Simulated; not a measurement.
# AuSi2Co2, PBE: a self-consistent calculation at fixed positions

Program: an electronic-structure code (development build), plane waves with its own PAW datasets. The cell is a known structure type with other elements put in, at an estimated volume. It was generated, and needn't be a real material.

## Input

Lengths are in Å, energies in eV and positions fractional. Keys for the starting density, mixing and convergence are left out.

```yaml
crystal:
  lattice:
    - [0.0, 3.831693, 0.0]
    - [3.831693, 0.0, 0.0]
    - [1.915846, 1.915846, -4.806304]
  atoms:
    - { symbol: Au, position: [0.0, 0.0, 0.0] }
    - { symbol: Si, position: [0.38, 0.38, 0.24] }
    - { symbol: Si, position: [0.62, 0.62, 0.76] }
    - { symbol: Co, position: [0.75, 0.25, 0.5] }
    - { symbol: Co, position: [0.25, 0.75, 0.5] }
kpoints:
  mp_grid: { grid: [5, 5, 4], shift: [0.0, 0.0, 0.5] }
magnetization:
  spin_polarized: false
scf:
  occupations: { method: fermi_dirac, width: 0.0279 }
  lower_state_search: "off"
hamiltonian:
  pseudopotentials: { kind: paw }
  xc: pbe
basis:
  ecutwfc: 420
```

## Result

- Free energy: -24673.8291 eV per cell, -4934.7658 eV per atom (its zero depends on the PAW datasets)
- Energy extrapolated to zero smearing: -24673.8209 eV per cell
- Valence electrons: 61
- k-points at the start of the run: 30
- Spin: not polarised

Electrons near each atom are the smooth valence density's integral over a sphere (radii in Å: Au 1.40, Si 1.40, Co 1.39). The spheres may overlap, only waves up to 11 Å⁻¹ are summed, and the values aren't ionic charges.

| Atom | Electrons |
|---|---|
| Au 1 | 17.76 |
| Si 2 | 3.78 |
| Si 3 | 3.78 |
| Co 4 | 17.07 |
| Co 5 | 17.07 |

Long-wave Fourier components of the smooth valence density, as its integral over the cell times exp(-iG·r), in electrons:

| h k l | d, Å | Re | Im |
|---|---|---|---|
| 0 0 1 | 4.806 | -14.1 | 0.00 |
| 0 1 0 | 3.559 | 11.0 | 0.00 |
| 0 1 1 | 3.559 | 11.0 | 0.00 |
| 1 0 0 | 3.559 | 11.0 | 0.00 |
| 1 0 1 | 3.559 | 11.0 | 0.00 |
| 1 -1 0 | 2.709 | -11.7 | 0.00 |
| 1 1 1 | 2.709 | -11.7 | 0.00 |
| 0 1 2 | 2.458 | 10.1 | 0.00 |
| 1 0 2 | 2.458 | 10.1 | 0.00 |
| 0 1 -1 | 2.458 | 10.1 | 0.00 |
| 1 0 -1 | 2.458 | 10.1 | 0.00 |
| 0 0 2 | 2.403 | 30.5 | 0.00 |
| 1 -1 1 | 2.360 | 30.8 | 0.00 |
| 1 -1 -1 | 2.360 | 30.8 | 0.00 |

This state isn't known to be the ground state.
